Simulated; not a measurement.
# Al2Th, a composed functional: a self-consistent calculation at fixed positions

Program: an electronic-structure code (development build), plane waves with its own PAW datasets. The cell is strained, with displaced atoms. It was generated, and needn't be a real material.

## Input

Lengths are in Å, energies in eV and positions fractional. Keys for the starting density, mixing and convergence are left out.

```yaml
crystal:
  lattice:
    - [4.527729, 0.011273, 0.033438]
    - [-2.254102, 3.894305, -0.025003]
    - [0.031716, -0.009073, 4.305188]
  atoms:
    - { symbol: Al, position: [0.371492, 0.701006, 0.528238] }
    - { symbol: Al, position: [0.686275, 0.412514, 0.517528] }
    - { symbol: Th, position: [0.990564, 0.976749, 0.965288] }
kpoints:
  mp_grid: { grid: [5, 5, 4], shift: [0.0, 0.0, 0.5] }
magnetization:
  spin_polarized: false
scf:
  occupations: { method: methfessel_paxton, width: 0.0102 }
  lower_state_search: "off"
hamiltonian:
  pseudopotentials: { kind: paw }
  xc: { exchange: { rpw86: 0.3, slater: 0.7 }, correlation: pbe }
basis:
  ecutwfc: 420
```

## Result

- Free energy: -13964.5861 eV per cell, -4654.8620 eV per atom (its zero depends on the PAW datasets)
- Energy extrapolated to zero smearing: -13964.5861 eV per cell
- Valence electrons: 18
- k-points at the start of the run: 50
- Spin: not polarised

Electrons near each atom are the smooth valence density's integral over a sphere (radii in Å: Al 1.40, Th 1.40). The spheres may overlap, only waves up to 11 Å⁻¹ are summed, and the values aren't ionic charges.

| Atom | Electrons |
|---|---|
| Al 1 | 2.16 |
| Al 2 | 2.19 |
| Th 3 | 8.44 |

Long-wave Fourier components of the smooth valence density, as the integral over the cell of the density times exp(-iG·r), in electrons:

| h k l | d, Å | Re | Im |
|---|---|---|---|
| 0 0 1 | 4.305 | 3.72 | 1.89 |
| 1 0 0 | 3.924 | 4.55 | 0.61 |
| 1 -1 0 | 3.907 | 5.10 | -0.65 |
| 0 1 0 | 3.900 | 4.37 | 1.40 |
| 1 0 1 | 2.916 | 3.76 | 0.77 |
| 1 -1 1 | 2.915 | 3.62 | 0.47 |
| 0 1 -1 | 2.896 | 3.96 | -0.38 |
| 1 0 -1 | 2.885 | 3.76 | -0.56 |
| 0 1 1 | 2.884 | 3.52 | 0.92 |
| 1 -1 -1 | 2.872 | 3.36 | -0.92 |
| 2 -1 0 | 2.264 | 1.67 | -0.04 |
| 1 1 0 | 2.260 | 1.63 | 0.37 |
| 1 -2 0 | 2.250 | 1.56 | -0.45 |
| 0 0 2 | 2.152 | 1.19 | 0.61 |

This state isn't known to be the ground state.
